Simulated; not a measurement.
# Ag2Be4CdF2, a composed functional: a self-consistent calculation at fixed positions

Program: an electronic-structure code (development build), plane waves with its own PAW datasets. The cell is a stack of two films. It was generated, and needn't be a real material.

## Input

Lengths are in Å, energies in eV and positions fractional. Keys for the starting density, mixing and convergence are left out.

```yaml
crystal:
  lattice:
    - [4.289015, 0.08777, 0.008654]
    - [2.068497, -3.687485, 0.054478]
    - [0.015251, -0.102056, 6.992944]
  atoms:
    - { symbol: Ag, position: [0.968148, 0.482185, 0.321053] }
    - { symbol: Ag, position: [0.283592, 0.801542, 0.475888] }
    - { symbol: Be, position: [0.454321, 0.987344, 0.123772] }
    - { symbol: Be, position: [0.462235, 0.485811, 0.108028] }
    - { symbol: Be, position: [0.644313, 0.129873, 0.386413] }
    - { symbol: Be, position: [0.968678, 0.981802, 0.11279] }
    - { symbol: Cd, position: [0.048528, 0.655268, 0.921831] }
    - { symbol: F, position: [0.0712, 0.652947, 0.65496] }
    - { symbol: F, position: [0.71258, 0.336757, 0.836047] }
kpoints:
  mp_grid: { grid: [5, 5, 3], shift: [0.5, 0.5, 0.0] }
magnetization:
  spin_polarized: false
scf:
  occupations: { method: gaussian, width: 0.2972 }
  lower_state_search: "off"
hamiltonian:
  pseudopotentials: { kind: paw }
  xc: { exchange: { rpw86: 0.9, rpbe: 0.1 }, correlation: pbesol }
basis:
  ecutwfc: 420
```

## Result

- Free energy: -25595.6643 eV per cell, -2843.9627 eV per atom (its zero depends on the PAW datasets)
- Energy extrapolated to zero smearing: -25595.6204 eV per cell
- Valence electrons: 80
- k-points at the start of the run: 38
- Spin: not polarised

Electrons near each atom are the smooth valence density's integral over a sphere (radii in Å: Ag 1.40, Be 1.31, Cd 1.40, F 0.96). The spheres may overlap, only waves up to 11 Å⁻¹ are summed, and the values aren't ionic charges.

| Atom | Electrons |
|---|---|
| Ag 1 | 18.36 |
| Ag 2 | 18.60 |
| Be 3 | 2.18 |
| Be 4 | 2.50 |
| Be 5 | 1.91 |
| Be 6 | 3.00 |
| Cd 7 | 19.39 |
| F 8 | 6.91 |
| F 9 | 6.65 |

Long-wave Fourier components of the smooth valence density, as its integral over the cell times exp(-iG·r), in electrons:

| h k l | d, Å | Re | Im |
|---|---|---|---|
| 0 0 1 | 6.991 | -6.48 | -2.72 |
| 1 0 0 | 3.784 | 28.2 | -12.2 |
| 0 1 0 | 3.728 | -23.2 | 23.8 |
| 1 1 0 | 3.652 | 0.09 | 7.83 |
| 0 0 2 | 3.495 | 8.13 | 25.1 |
| 1 0 -1 | 3.341 | 5.54 | 12.9 |
| 0 1 1 | 3.329 | -9.86 | -4.67 |
| 1 0 1 | 3.314 | 5.16 | 10.5 |
| 1 1 1 | 3.261 | -19.1 | 27.5 |
| 0 1 -1 | 3.252 | -0.15 | -7.52 |
| 1 1 -1 | 3.213 | 8.00 | 4.94 |
| 0 1 2 | 2.587 | 6.27 | 4.24 |
| 1 0 -2 | 2.580 | -1.60 | -27.6 |
| 1 0 2 | 2.555 | -5.82 | -3.29 |

This state isn't known to be the ground state.
